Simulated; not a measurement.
# Sc2O4Cu2, r2SCAN: a self-consistent calculation at fixed positions

Program: an electronic-structure code (development build), plane waves with its own PAW datasets. The cell matches entry 1539824 of the Crystallography Open Database, at 1.017 times its volume per atom.

## Input

Lengths are in Å, energies in eV and positions fractional. Keys for the starting density, mixing and convergence are left out.

```yaml
crystal:
  lattice:
    - [1.61657336, -0.9333342, 11.45518309]
    - [-1.61657336, 0.93332414, 5.72759155]
    - [1.61657336, 2.79998248, 0.0]
  atoms:
    - { symbol: Sc, position: [0.0, 0.5, 0.5] }
    - { symbol: Sc, position: [0.5, 0.5, 0.0] }
    - { symbol: O, position: [0.1052, 0.1052, 0.0] }
    - { symbol: O, position: [0.6052, 0.1052, 0.5] }
    - { symbol: O, position: [0.3948, 0.8948, 0.5] }
    - { symbol: O, position: [0.8948, 0.8948, 0.0] }
    - { symbol: Cu, position: [0.0, 0.0, 0.0] }
    - { symbol: Cu, position: [0.5, 0.0, 0.5] }
kpoints:
  mp_grid: { grid: [4, 6, 6], shift: [0.0, 0.0, 0.0] }
magnetization:
  spin_polarized: false
scf:
  occupations: { method: tetrahedron }
hamiltonian:
  pseudopotentials: { kind: paw }
  xc: r2scan
basis:
  ecutwfc: 500
```

## Result

- Free energy: -19828.2918 eV per cell, -2478.5365 eV per atom (its zero depends on the PAW datasets)
- Valence electrons: 84
- k-points at the start of the run: 56
- Spin: not polarised

Electrons near each atom are the smooth valence density's integral over a sphere (radii in Å: Sc 1.40, O 0.95, Cu 1.40). The spheres may overlap, only waves up to 11 Å⁻¹ are summed, and the values aren't ionic charges.

| Atom | Electrons |
|---|---|
| Sc 1 | 9.79 |
| Sc 2 | 9.79 |
| O 3 | 5.81 |
| O 4 | 5.81 |
| O 5 | 5.81 |
| O 6 | 5.81 |
| Cu 7 | 19.13 |
| Cu 8 | 19.13 |

Long-wave Fourier components of the smooth valence density, as its integral over the cell times exp(-iG·r), in electrons:

| h k l | d, Å | Re | Im |
|---|---|---|---|
| 2 1 0 | 5.728 | 7.86 | 0.00 |
| 4 2 0 | 2.864 | 28.8 | 0.00 |
| 0 1 0 | 2.764 | 29.8 | 0.00 |
| 1 0 1 | 2.764 | 29.8 | 0.00 |
| 1 0 -1 | 2.764 | 29.8 | 0.00 |
| 2 0 0 | 2.662 | 42.7 | 0.00 |
| 1 1 1 | 2.662 | 42.7 | 0.00 |
| 1 1 -1 | 2.662 | 42.7 | 0.00 |
| 2 2 0 | 2.346 | 22.4 | 0.00 |
| 3 1 1 | 2.346 | 22.4 | 0.00 |
| 3 1 -1 | 2.346 | 22.4 | 0.00 |
| 4 1 0 | 2.171 | 1.78 | 0.00 |
| 3 2 -1 | 2.171 | 1.78 | 0.00 |
| 3 2 1 | 2.171 | 1.78 | 0.00 |

This state isn't known to be the ground state.
